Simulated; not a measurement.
# Fe4As4, PBE: a self-consistent calculation at fixed positions

Program: an electronic-structure code (development build), plane waves with its own PAW datasets. The cell is a known structure type with other elements put in, then strained and with its atoms displaced. It was generated, and needn't be a real material.

## Input

Lengths are in Å, energies in eV and positions fractional. Keys for the starting density, mixing and convergence are left out.

```yaml
crystal:
  lattice:
    - [5.951136, -0.01563, -0.022263]
    - [-0.013995, 5.334507, -0.00079]
    - [-0.011887, -0.000471, 3.132447]
  atoms:
    - { symbol: Fe, position: [0.201047, 0.988232, 0.223129] }
    - { symbol: Fe, position: [0.783994, 0.984589, 0.72241] }
    - { symbol: Fe, position: [0.707774, 0.514162, 0.739304] }
    - { symbol: Fe, position: [0.324791, 0.503447, 0.239558] }
    - { symbol: As, position: [0.576021, 0.198946, 0.231899] }
    - { symbol: As, position: [0.446675, 0.816813, 0.763207] }
    - { symbol: As, position: [0.062553, 0.308642, 0.765345] }
    - { symbol: As, position: [0.914997, 0.692782, 0.260018] }
kpoints:
  mp_grid: { grid: [3, 4, 6], shift: [0.0, 0.0, 0.0] }
magnetization:
  spin_polarized: false
scf:
  occupations: { method: fermi_dirac }
  lower_state_search: "off"
hamiltonian:
  pseudopotentials: { kind: paw }
  xc: pbe
basis:
  ecutwfc: 420
```

## Result

- Free energy: -37346.9298 eV per cell, -4668.3662 eV per atom (its zero depends on the PAW datasets)
- Energy extrapolated to zero smearing: -37346.8198 eV per cell
- Valence electrons: 124
- k-points at the start of the run: 38
- Spin: not polarised

Electrons near each atom are the smooth valence density's integral over a sphere (radii in Å: Fe 1.40, As 1.40). The spheres may overlap, only waves up to 11 Å⁻¹ are summed, and the values aren't ionic charges.

| Atom | Electrons |
|---|---|
| Fe 1 | 16.28 |
| Fe 2 | 16.65 |
| Fe 3 | 16.72 |
| Fe 4 | 16.27 |
| As 5 | 14.72 |
| As 6 | 14.88 |
| As 7 | 14.48 |
| As 8 | 14.83 |

Long-wave Fourier components of the smooth valence density, as its integral over the cell times exp(-iG·r), in electrons:

| h k l | d, Å | Re | Im |
|---|---|---|---|
| 1 0 0 | 5.951 | -3.57 | 4.85 |
| 0 1 0 | 5.335 | 0.09 | 3.62 |
| 1 -1 0 | 3.983 | 3.23 | -0.23 |
| 1 1 0 | 3.962 | -1.45 | -1.73 |
| 0 0 1 | 3.132 | 2.30 | 0.03 |
| 2 0 0 | 2.975 | -11.0 | 1.33 |
| 1 0 -1 | 2.780 | 24.0 | -6.55 |
| 1 0 1 | 2.763 | -26.6 | -4.30 |
| 0 1 -1 | 2.701 | 1.41 | -2.60 |
| 0 1 1 | 2.701 | -0.42 | -0.98 |
| 0 2 0 | 2.667 | 14.9 | 2.76 |
| 2 -1 0 | 2.604 | 23.0 | -2.57 |
| 2 1 0 | 2.593 | -27.3 | -8.33 |
| 1 -1 -1 | 2.468 | 28.8 | 0.32 |

This state isn't known to be the ground state.
